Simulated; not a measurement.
# ZnI2, PBE: a self-consistent calculation at fixed positions

Program: an electronic-structure code (development build), plane waves with its own PAW datasets. The cell is a known structure type with other elements put in, at an estimated volume, with no exact symmetry. It was generated, and needn't be a real material.

## Input

Lengths are in Å, energies in eV and positions fractional. Keys for the starting density, mixing and convergence are left out.

```yaml
crystal:
  lattice:
    - [4.29543525, 0.18703435, 0.10829835]
    - [-1.9857406, 3.53600704, -0.10039991]
    - [-1.91110375, 1.02626778, 7.159747]
  atoms:
    - { symbol: Zn, position: [0.998261, 0.968851, 0.999735] }
    - { symbol: I, position: [0.276964, 0.727626, 0.763433] }
    - { symbol: I, position: [0.742639, 0.259491, 0.257458] }
kpoints:
  mp_grid: { grid: [5, 5, 3], shift: [0.0, 0.5, 0.5] }
magnetization:
  spin_polarized: false
scf:
  occupations: { method: methfessel_paxton, width: 0.0122 }
  lower_state_search: "off"
hamiltonian:
  pseudopotentials: { kind: paw }
  xc: pbe
basis:
  ecutwfc: 420
```

## Result

- Free energy: -18346.0144 eV per cell, -6115.3381 eV per atom (its zero depends on the PAW datasets)
- Energy extrapolated to zero smearing: -18346.0144 eV per cell
- Valence electrons: 46
- k-points at the start of the run: 38
- Spin: not polarised

Electrons near each atom are the smooth valence density's integral over a sphere (radii in Å: Zn 1.40, I 1.40). The spheres may overlap, only waves up to 11 Å⁻¹ are summed, and the values aren't ionic charges.

| Atom | Electrons |
|---|---|
| Zn 1 | 10.76 |
| I 2 | 15.03 |
| I 3 | 15.03 |

Long-wave Fourier components of the smooth valence density, as the integral over the cell of the density times exp(-iG·r), in electrons:

| h k l | d, Å | Re | Im |
|---|---|---|---|
| 0 0 1 | 7.220 | 11.6 | -0.06 |
| 1 0 0 | 3.797 | 6.73 | 0.26 |
| 0 0 2 | 3.610 | -13.9 | 3.08 |
| 0 1 0 | 3.585 | 6.59 | 1.66 |
| 1 0 -1 | 3.580 | -14.0 | -0.01 |
| 1 -1 -1 | 3.469 | 13.0 | -1.81 |
| 1 -1 0 | 3.430 | -13.1 | 0.59 |
| 0 1 1 | 3.402 | -13.5 | 2.32 |
| 1 0 1 | 3.178 | 29.4 | -2.54 |
| 0 1 -1 | 3.049 | 28.5 | 3.78 |
| 1 -1 -2 | 2.892 | 27.3 | -0.99 |
| 1 0 -2 | 2.828 | 9.33 | 0.15 |
| 1 -1 1 | 2.825 | 3.66 | -0.75 |
| 0 1 2 | 2.739 | 8.87 | 1.48 |

This state isn't known to be the ground state.
